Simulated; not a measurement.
# NaC, PBE: a self-consistent calculation at fixed positions

Program: an electronic-structure code (development build), plane waves with its own PAW datasets. The cell is a known structure type with other elements put in, then strained and with its atoms displaced. It was generated, and needn't be a real material.

## Input

Lengths are in Å, energies in eV and positions fractional. Keys for the starting density, mixing and convergence are left out.

```yaml
crystal:
  lattice:
    - [0.002097, 2.399446, 2.405979]
    - [2.403064, 0.004035, 2.404041]
    - [2.402153, 2.396598, 0.004946]
  atoms:
    - { symbol: Na, position: [0.992039, 0.013845, 0.936647] }
    - { symbol: C, position: [0.597574, 0.52121, 0.428234] }
kpoints:
  mp_grid: { grid: [6, 6, 6], shift: [0.5, 0.5, 0.0] }
magnetization:
  spin_polarized: false
scf:
  occupations: { method: fermi_dirac }
  lower_state_search: "off"
hamiltonian:
  pseudopotentials: { kind: paw }
  xc: pbe
basis:
  ecutwfc: 420
```

## Result

- Free energy: -1731.8531 eV per cell, -865.9266 eV per atom (its zero depends on the PAW datasets)
- Energy extrapolated to zero smearing: -1731.8205 eV per cell
- Valence electrons: 13
- k-points at the start of the run: 108
- Spin: not polarised

Electrons near each atom are the smooth valence density's integral over a sphere (radii in Å: Na 1.40, C 1.06). The spheres may overlap, only waves up to 11 Å⁻¹ are summed, and the values aren't ionic charges.

| Atom | Electrons |
|---|---|
| Na 1 | 8.75 |
| C 2 | 3.18 |

Long-wave Fourier components of the smooth valence density, as its integral over the cell times exp(-iG·r), in electrons:

| h k l | d, Å | Re | Im |
|---|---|---|---|
| 1 1 1 | 2.776 | 4.10 | 2.87 |
| 1 0 0 | 2.772 | 4.80 | 1.49 |
| 0 1 0 | 2.769 | 4.42 | -0.29 |
| 0 0 1 | 2.768 | 4.13 | 1.62 |
| 1 1 0 | 2.402 | 7.12 | -1.32 |
| 0 1 1 | 2.402 | 7.20 | 2.32 |
| 1 0 1 | 2.396 | 6.95 | 2.31 |
| 1 2 1 | 1.700 | 5.05 | 0.96 |
| 2 1 1 | 1.699 | 4.63 | 1.29 |
| 1 0 -1 | 1.697 | 4.65 | -2.17 |
| 1 1 2 | 1.697 | 4.01 | 3.26 |
| 1 -1 0 | 1.696 | 5.15 | 0.31 |
| 0 1 -1 | 1.694 | 4.63 | -2.52 |
| 2 2 1 | 1.450 | 3.45 | 1.54 |

This state isn't known to be the ground state.
